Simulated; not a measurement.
# Tl2RhH6, a composed functional: a self-consistent calculation at fixed positions

Program: an electronic-structure code (development build), plane waves with its own PAW datasets. The cell is a known structure type with other elements put in, then strained and with its atoms displaced. It was generated, and needn't be a real material.

## Input

Lengths are in Å, energies in eV and positions fractional. Keys for the starting density, mixing and convergence are left out.

```yaml
crystal:
  lattice:
    - [5.363282, 0.025663, 0.063267]
    - [-2.659416, 4.594542, -0.047423]
    - [0.047113, -0.013578, 3.942697]
  atoms:
    - { symbol: Tl, position: [0.322114, 0.657578, 0.276059] }
    - { symbol: Tl, position: [0.659177, 0.325676, 0.726582] }
    - { symbol: Rh, position: [0.990233, 0.996692, 0.996388] }
    - { symbol: H, position: [0.823003, 0.186628, 0.22612] }
    - { symbol: H, position: [0.830296, 0.64227, 0.240132] }
    - { symbol: H, position: [0.354448, 0.170008, 0.236414] }
    - { symbol: H, position: [0.176873, 0.82621, 0.748547] }
    - { symbol: H, position: [0.646045, 0.820682, 0.746358] }
    - { symbol: H, position: [0.163844, 0.334656, 0.772063] }
kpoints:
  mp_grid: { grid: [4, 4, 5], shift: [0.0, 0.0, 0.0] }
magnetization:
  spin_polarized: false
scf:
  occupations: { method: fermi_dirac }
  lower_state_search: "off"
hamiltonian:
  pseudopotentials: { kind: paw }
  xc: { exchange: { rpbe: 0.81, slater: 0.19 }, correlation: pbe }
basis:
  ecutwfc: 420
```

## Result

- Free energy: -29230.0114 eV per cell, -3247.7790 eV per atom (its zero depends on the PAW datasets)
- Energy extrapolated to zero smearing: -29229.9877 eV per cell
- Valence electrons: 49
- k-points at the start of the run: 42
- Spin: not polarised

Electrons near each atom are the smooth valence density's integral over a sphere (radii in Å: Tl 1.40, Rh 1.40, H 0.66). The spheres may overlap, only waves up to 11 Å⁻¹ are summed, and the values aren't ionic charges.

| Atom | Electrons |
|---|---|
| Tl 1 | 11.18 |
| Tl 2 | 11.18 |
| Rh 3 | 16.17 |
| H 4 | 0.59 |
| H 5 | 0.59 |
| H 6 | 0.58 |
| H 7 | 0.59 |
| H 8 | 0.58 |
| H 9 | 0.61 |

Long-wave Fourier components of the smooth valence density, as its integral over the cell times exp(-iG·r), in electrons:

| h k l | d, Å | Re | Im |
|---|---|---|---|
| 1 0 0 | 4.654 | 4.98 | 0.32 |
| 1 -1 0 | 4.615 | 4.49 | 0.39 |
| 0 1 0 | 4.607 | 4.68 | -0.30 |
| 0 0 1 | 3.942 | 10.4 | 0.32 |
| 1 0 1 | 3.034 | 1.08 | 0.38 |
| 1 -1 1 | 3.033 | 22.3 | 0.86 |
| 0 1 -1 | 3.006 | 1.15 | -1.00 |
| 0 1 1 | 2.985 | 22.0 | 0.93 |
| 1 0 -1 | 2.983 | 22.2 | 1.22 |
| 1 -1 -1 | 2.962 | 1.29 | -0.04 |
| 2 -1 0 | 2.681 | 20.5 | 1.72 |
| 1 1 0 | 2.676 | 20.4 | 1.93 |
| 1 -2 0 | 2.654 | 20.3 | -0.35 |
| 2 0 0 | 2.327 | 1.55 | 0.36 |

This state isn't known to be the ground state.
